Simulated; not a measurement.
# FeSc3C4, PBE: a self-consistent calculation at fixed positions

Program: an electronic-structure code (development build), plane waves with its own PAW datasets. The cell is strained, with displaced atoms. It was generated, and needn't be a real material.

## Input

Lengths are in Å, energies in eV and positions fractional. Keys for the starting density, mixing and convergence are left out.

```yaml
crystal:
  lattice:
    - [-0.002065, 4.339399, -0.041088]
    - [3.477207, -0.001588, 0.066558]
    - [1.618084, 2.225617, -5.955482]
  atoms:
    - { symbol: Fe, position: [0.008099, 0.516154, 0.992421] }
    - { symbol: Sc, position: [0.506844, 0.056185, 0.026619] }
    - { symbol: Sc, position: [0.864011, 0.819189, 0.351924] }
    - { symbol: Sc, position: [0.150763, 0.198597, 0.640539] }
    - { symbol: C, position: [0.47679, 0.654594, 0.737648] }
    - { symbol: C, position: [0.816603, 0.649714, 0.724252] }
    - { symbol: C, position: [0.520298, 0.404529, 0.262966] }
    - { symbol: C, position: [0.184243, 0.357225, 0.242893] }
kpoints:
  mp_grid: { grid: [5, 5, 3], shift: [0.0, 0.0, 0.0] }
magnetization:
  spin_polarized: false
scf:
  occupations: { method: fermi_dirac }
  lower_state_search: "off"
hamiltonian:
  pseudopotentials: { kind: paw }
  xc: pbe
basis:
  ecutwfc: 420
```

## Result

- Free energy: -11893.6472 eV per cell, -1486.7059 eV per atom (its zero depends on the PAW datasets)
- Energy extrapolated to zero smearing: -11893.5727 eV per cell
- Valence electrons: 65
- k-points at the start of the run: 38
- Spin: not polarised

Electrons near each atom are the smooth valence density's integral over a sphere (radii in Å: Fe 1.40, Sc 1.40, C 1.06). The spheres may overlap, only waves up to 11 Å⁻¹ are summed, and the values aren't ionic charges.

| Atom | Electrons |
|---|---|
| Fe 1 | 16.26 |
| Sc 2 | 10.09 |
| Sc 3 | 10.03 |
| Sc 4 | 9.93 |
| C 5 | 4.00 |
| C 6 | 4.15 |
| C 7 | 3.97 |
| C 8 | 4.19 |

Long-wave Fourier components of the smooth valence density, as its integral over the cell times exp(-iG·r), in electrons:

| h k l | d, Å | Re | Im |
|---|---|---|---|
| 0 0 1 | 5.964 | 11.3 | -1.22 |
| 1 0 1 | 4.103 | 4.97 | 0.98 |
| 1 0 0 | 4.053 | 11.7 | -0.85 |
| 0 1 0 | 3.372 | -7.31 | -0.75 |
| 0 1 1 | 3.302 | -6.41 | -2.77 |
| 0 0 2 | 2.982 | 5.24 | -2.08 |
| 1 0 2 | 2.959 | -2.99 | 2.58 |
| 1 0 -1 | 2.904 | -3.59 | -1.49 |
| 1 -1 0 | 2.713 | -0.58 | -1.71 |
| 1 1 1 | 2.712 | -0.73 | 3.07 |
| 0 1 -1 | 2.669 | -9.15 | 0.32 |
| 0 1 2 | 2.567 | -11.1 | -3.46 |
| 1 -1 1 | 2.510 | -24.1 | -2.35 |
| 1 1 0 | 2.486 | -20.9 | 3.68 |

This state isn't known to be the ground state.
